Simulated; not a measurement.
# Rb2Eu2S2, r2SCAN +U: a self-consistent calculation at fixed positions

Program: an electronic-structure code (development build), plane waves with its own PAW datasets. The cell is disordered. It was generated, and needn't be a real material.

## Input

Lengths are in Å, energies in eV and positions fractional. Keys for the starting density, mixing and convergence are left out.

```yaml
crystal:
  lattice:
    - [5.192516, -0.836536, -0.383786]
    - [-1.070434, 6.516486, 1.084758]
    - [-0.445546, 0.149894, 5.915294]
  atoms:
    - { symbol: Rb, position: [0.76594, 0.747662, 0.058279] }
    - { symbol: Rb, position: [0.390364, 0.300148, 0.747334] }
    - { symbol: Eu, position: [0.026053, 0.31262, 0.195707] }
    - { symbol: Eu, position: [0.409775, 0.978736, 0.332653] }
    - { symbol: S, position: [0.928444, 0.934021, 0.558691] }
    - { symbol: S, position: [0.267331, 0.823613, 0.795396] }
kpoints:
  mp_grid: { grid: [4, 3, 3], shift: [0.5, 0.0, 0.5] }
magnetization:
  spin_polarized: false
scf:
  occupations: { method: fermi_dirac }
hamiltonian:
  pseudopotentials: { kind: paw }
  xc: r2scan
  hubbard:
    projectors: all-electron-ortho-atomic
    sites: [{ species: Eu, l: f, u_eff: 4.31 }]
basis:
  ecutwfc: 500
```

## Result

- Free energy: -25912.8416 eV per cell, -4318.8069 eV per atom (its zero depends on the PAW datasets)
- Energy extrapolated to zero smearing: -25912.7060 eV per cell
- Valence electrons: 64
- k-points at the start of the run: 18
- Spin: not polarised

Electrons near each atom are the smooth valence density's integral over a sphere (radii in Å: Rb 1.40, Eu 1.40, S 1.32). The spheres may overlap, only waves up to 11 Å⁻¹ are summed, and the values aren't ionic charges.

| Atom | Electrons |
|---|---|
| Rb 1 | 7.55 |
| Rb 2 | 7.53 |
| Eu 3 | 14.71 |
| Eu 4 | 14.68 |
| S 5 | 5.38 |
| S 6 | 5.37 |

Eigenvalues of the Hubbard occupation matrices (for one spin):

- Eu 3 4f: 0.00 0.00 0.00 0.21 1.00 1.00 1.00
- Eu 4 4f: 0.00 0.01 0.01 0.14 1.00 1.00 1.00

Long-wave Fourier components of the smooth valence density, as its integral over the cell times exp(-iG·r), in electrons:

| h k l | d, Å | Re | Im |
|---|---|---|---|
| 0 1 0 | 6.250 | 13.4 | -4.46 |
| 0 0 1 | 5.791 | 0.91 | -14.6 |
| 1 0 0 | 4.968 | 1.01 | -9.43 |
| 1 -1 0 | 4.633 | -2.80 | 1.70 |
| 0 1 1 | 4.633 | -17.3 | -4.33 |
| 1 -1 -1 | 4.046 | -5.59 | -7.22 |
| 1 0 -1 | 3.957 | 4.63 | 10.9 |
| 0 1 -1 | 3.945 | -4.30 | 4.95 |
| 1 0 1 | 3.608 | 6.73 | -0.90 |
| 1 1 0 | 3.417 | -15.3 | -10.1 |
| 1 -1 1 | 3.302 | 13.3 | 15.4 |
| 0 2 0 | 3.125 | -5.21 | 16.2 |
| 1 -2 0 | 3.103 | -16.1 | -7.54 |
| 1 -2 -1 | 3.022 | 13.2 | -18.6 |

This state isn't known to be the ground state.
